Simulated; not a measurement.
# K2S8P2Si2, a composed functional: a self-consistent calculation at fixed positions

Program: an electronic-structure code (development build), plane waves with its own PAW datasets. The cell is a known structure type with other elements put in, at an estimated volume. It was generated, and needn't be a real material.

## Input

Lengths are in Å, energies in eV and positions fractional. Keys for the starting density, mixing and convergence are left out.

```yaml
crystal:
  lattice:
    - [6.253981, 0.0, 0.0]
    - [0.0, 6.321709, 0.0]
    - [-2.507219, 0.0, 7.936896]
  atoms:
    - { symbol: K, position: [0.7217, 0.25, 0.9329] }
    - { symbol: K, position: [0.2783, 0.75, 0.0671] }
    - { symbol: S, position: [0.0005, 0.9982, 0.2732] }
    - { symbol: S, position: [0.9995, 0.4982, 0.7268] }
    - { symbol: S, position: [0.9995, 0.0018, 0.7268] }
    - { symbol: S, position: [0.0005, 0.5018, 0.2732] }
    - { symbol: P, position: [0.76945, 0.25, 0.44972] }
    - { symbol: P, position: [0.23055, 0.75, 0.55028] }
    - { symbol: Si, position: [0.212, 0.25, 0.3124] }
    - { symbol: Si, position: [0.788, 0.75, 0.6876] }
    - { symbol: S, position: [0.4082, 0.25, 0.1634] }
    - { symbol: S, position: [0.5918, 0.75, 0.8366] }
    - { symbol: S, position: [0.3908, 0.25, 0.5621] }
    - { symbol: S, position: [0.6092, 0.75, 0.4379] }
kpoints:
  mp_grid: { grid: [3, 3, 3], shift: [0.0, 0.0, 0.5] }
magnetization:
  spin_polarized: false
scf:
  occupations: { method: fermi_dirac }
  lower_state_search: "off"
hamiltonian:
  pseudopotentials: { kind: paw }
  xc:
    exchange: { pbe: { weight: 1.0, kappa: 0.969, mu: 0.2628 } }
    correlation: { pbe: { weight: 1.0, beta: 0.0611 } }
basis:
  ecutwfc: 420
```

## Result

- Free energy: -13225.2676 eV per cell, -944.6620 eV per atom (its zero depends on the PAW datasets)
- Energy extrapolated to zero smearing: -13225.2615 eV per cell
- Valence electrons: 84
- k-points at the start of the run: 10
- Spin: not polarised

Electrons near each atom are the smooth valence density's integral over a sphere (radii in Å: K 1.40, S 1.32, P 1.39, Si 1.40). The spheres may overlap, only waves up to 11 Å⁻¹ are summed, and the values aren't ionic charges.

| Atom | Electrons |
|---|---|
| K 1 | 7.85 |
| K 2 | 7.85 |
| S 3 | 5.42 |
| S 4 | 5.42 |
| S 5 | 5.42 |
| S 6 | 5.42 |
| P 7 | 3.71 |
| P 8 | 3.71 |
| Si 9 | 4.79 |
| Si 10 | 4.79 |
| S 11 | 5.49 |
| S 12 | 5.49 |
| S 13 | 5.39 |
| S 14 | 5.39 |

Long-wave Fourier components of the smooth valence density, as its integral over the cell times exp(-iG·r), in electrons:

| h k l | d, Å | Re | Im |
|---|---|---|---|
| 0 0 1 | 7.937 | -3.35 | 0.00 |
| 1 0 0 | 5.963 | 3.28 | 0.00 |
| 1 0 -1 | 5.655 | 7.08 | 0.00 |
| 0 1 1 | 4.945 | -4.92 | 0.00 |
| 0 1 -1 | 4.945 | 4.92 | 0.00 |
| 1 1 0 | 4.338 | 4.71 | 0.00 |
| 1 -1 0 | 4.338 | -4.71 | 0.00 |
| 1 1 -1 | 4.215 | 8.64 | 0.00 |
| 1 -1 -1 | 4.215 | -8.64 | 0.00 |
| 1 0 1 | 4.199 | -12.0 | 0.00 |
| 0 0 2 | 3.968 | -2.92 | 0.00 |
| 1 0 -2 | 3.888 | -0.59 | 0.00 |
| 1 1 1 | 3.498 | 10.6 | 0.00 |
| 1 -1 1 | 3.498 | -10.6 | 0.00 |

This state isn't known to be the ground state.
